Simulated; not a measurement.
# ScMn4Cr8, PBE: a self-consistent calculation at fixed positions

Program: an electronic-structure code (development build), plane waves with its own PAW datasets. The cell is a slab in vacuum. It was generated, and needn't be a real material.

## Input

Lengths are in Å, energies in eV and positions fractional. Keys for the starting density, mixing and convergence are left out.

```yaml
crystal:
  lattice:
    - [6.524295, 0.0, 0.0]
    - [-1.949179, -4.534248, 0.0]
    - [0.0, 0.0, 17.940949]
  atoms:
    - { symbol: Sc, position: [0.015938, 0.633965, 0.248623] }
    - { symbol: Mn, position: [0.003225, 0.385422, 0.073488] }
    - { symbol: Mn, position: [0.536859, 0.650203, 0.24561] }
    - { symbol: Mn, position: [0.004223, 0.887396, 0.073579] }
    - { symbol: Mn, position: [0.510599, 0.137815, 0.245536] }
    - { symbol: Cr, position: [0.786476, 0.02537, 0.172326] }
    - { symbol: Cr, position: [0.223882, 0.239701, 0.16624] }
    - { symbol: Cr, position: [0.256573, 0.250608, 0.320692] }
    - { symbol: Cr, position: [0.811824, 0.022215, 0.319463] }
    - { symbol: Cr, position: [0.34106, 0.312073, 0.019146] }
    - { symbol: Cr, position: [0.662558, 0.971629, 0.02004] }
    - { symbol: Cr, position: [0.668834, 0.462868, 0.128084] }
    - { symbol: Cr, position: [0.343324, 0.80867, 0.132104] }
kpoints:
  mp_grid: { grid: [3, 4, 1], shift: [0.0, 0.0, 0.0] }
magnetization:
  spin_polarized: false
scf:
  occupations: { method: fermi_dirac }
  lower_state_search: "off"
hamiltonian:
  pseudopotentials: { kind: paw }
  xc: pbe
basis:
  ecutwfc: 420
```

## Result

- Free energy: -44736.1907 eV per cell, -3441.2454 eV per atom (its zero depends on the PAW datasets)
- Energy extrapolated to zero smearing: -44735.6773 eV per cell
- Valence electrons: 183
- k-points at the start of the run: 7
- Spin: not polarised

Electrons near each atom are the smooth valence density's integral over a sphere (radii in Å: Sc 1.40, Mn 1.40, Cr 1.40). The spheres may overlap, only waves up to 11 Å⁻¹ are summed, and the values aren't ionic charges.

| Atom | Electrons |
|---|---|
| Sc 1 | 9.40 |
| Mn 2 | 14.72 |
| Mn 3 | 14.84 |
| Mn 4 | 14.72 |
| Mn 5 | 14.80 |
| Cr 6 | 13.64 |
| Cr 7 | 13.54 |
| Cr 8 | 13.12 |
| Cr 9 | 13.12 |
| Cr 10 | 12.96 |
| Cr 11 | 12.94 |
| Cr 12 | 13.33 |
| Cr 13 | 13.33 |

Long-wave Fourier components of the smooth valence density, as its integral over the cell times exp(-iG·r), in electrons:

| h k l | d, Å | Re | Im |
|---|---|---|---|
| 0 0 1 | 17.941 | 75.5 | -126 |
| 0 0 2 | 8.970 | -28.5 | -59.8 |
| 1 0 0 | 5.994 | -7.46 | 2.03 |
| 0 0 3 | 5.980 | 5.59 | -7.79 |
| 1 0 1 | 5.685 | 4.61 | 8.67 |
| 1 0 -1 | 5.685 | -0.07 | -8.28 |
| 1 0 2 | 4.984 | 16.6 | -7.74 |
| 1 0 -2 | 4.984 | 15.6 | 1.75 |
| 1 -1 0 | 4.593 | 20.3 | 17.0 |
| 0 1 0 | 4.534 | 18.6 | -20.1 |
| 0 0 4 | 4.485 | 9.46 | -31.3 |
| 1 -1 1 | 4.449 | 11.1 | -9.05 |
| 1 -1 -1 | 4.449 | -7.69 | 17.0 |
| 0 1 1 | 4.396 | -8.71 | -16.3 |

This state isn't known to be the ground state.
